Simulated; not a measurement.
# Tb2Ru2As2N2, a composed functional: a self-consistent calculation at fixed positions

Program: an electronic-structure code (development build), plane waves with its own PAW datasets. The cell is a known structure type with other elements put in, at an estimated volume. It was generated, and needn't be a real material.

## Input

Lengths are in Å, energies in eV and positions fractional. Keys for the starting density, mixing and convergence are left out.

```yaml
crystal:
  lattice:
    - [3.996525, 0.0, 0.0]
    - [0.0, 3.996525, 0.0]
    - [0.0, 0.0, 8.013125]
  atoms:
    - { symbol: Tb, position: [0.25, 0.25, 0.13338] }
    - { symbol: Tb, position: [0.75, 0.75, 0.86662] }
    - { symbol: Ru, position: [0.75, 0.25, 0.5] }
    - { symbol: Ru, position: [0.25, 0.75, 0.5] }
    - { symbol: As, position: [0.25, 0.25, 0.6664] }
    - { symbol: As, position: [0.75, 0.75, 0.3336] }
    - { symbol: "N", position: [0.75, 0.25, 0.0] }
    - { symbol: "N", position: [0.25, 0.75, 0.0] }
kpoints:
  mp_grid: { grid: [5, 5, 3], shift: [0.5, 0.5, 0.5] }
magnetization:
  spin_polarized: false
scf:
  occupations: { method: fermi_dirac }
hamiltonian:
  pseudopotentials: { kind: paw }
  xc: { exchange: r2scan, correlation: pbe }
basis:
  ecutwfc: 500
```

## Result

- Free energy: -42184.7389 eV per cell, -5273.0924 eV per atom (its zero depends on the PAW datasets)
- Energy extrapolated to zero smearing: -42184.6459 eV per cell
- Valence electrons: 110
- k-points at the start of the run: 38 (the crystal's symmetry wasn't imposed)
- Spin: not polarised

Electrons near each atom are the smooth valence density's integral over a sphere (radii in Å: Tb 1.40, Ru 1.40, As 1.40, N 1.02). The spheres may overlap, only waves up to 11 Å⁻¹ are summed, and the values aren't ionic charges.

| Atom | Electrons |
|---|---|
| Tb 1 | 16.99 |
| Tb 2 | 16.99 |
| Ru 3 | 15.48 |
| Ru 4 | 15.48 |
| As 5 | 14.58 |
| As 6 | 14.58 |
| N 7 | 4.86 |
| N 8 | 4.86 |

Long-wave Fourier components of the smooth valence density, as its integral over the cell times exp(-iG·r), in electrons:

| h k l | d, Å | Re | Im |
|---|---|---|---|
| 0 0 1 | 8.013 | -10.7 | 0.00 |
| 0 0 2 | 4.007 | 17.7 | 0.00 |
| 0 1 1 | 3.576 | -0.08 | 0.00 |
| 0 1 -1 | 3.576 | 0.08 | 0.00 |
| 1 0 1 | 3.576 | -0.08 | 0.00 |
| 1 0 -1 | 3.576 | 0.08 | 0.00 |
| 0 1 2 | 2.829 | -38.7 | 0.01 |
| 0 1 -2 | 2.829 | 38.7 | -0.01 |
| 1 0 2 | 2.829 | -38.7 | 0.01 |
| 1 0 -2 | 2.829 | 38.7 | -0.01 |
| 1 1 0 | 2.826 | -16.4 | 0.00 |
| 1 -1 0 | 2.826 | 16.3 | 0.00 |
| 0 0 3 | 2.671 | -9.45 | 0.00 |
| 1 1 1 | 2.665 | -15.7 | 0.00 |

This state isn't known to be the ground state.
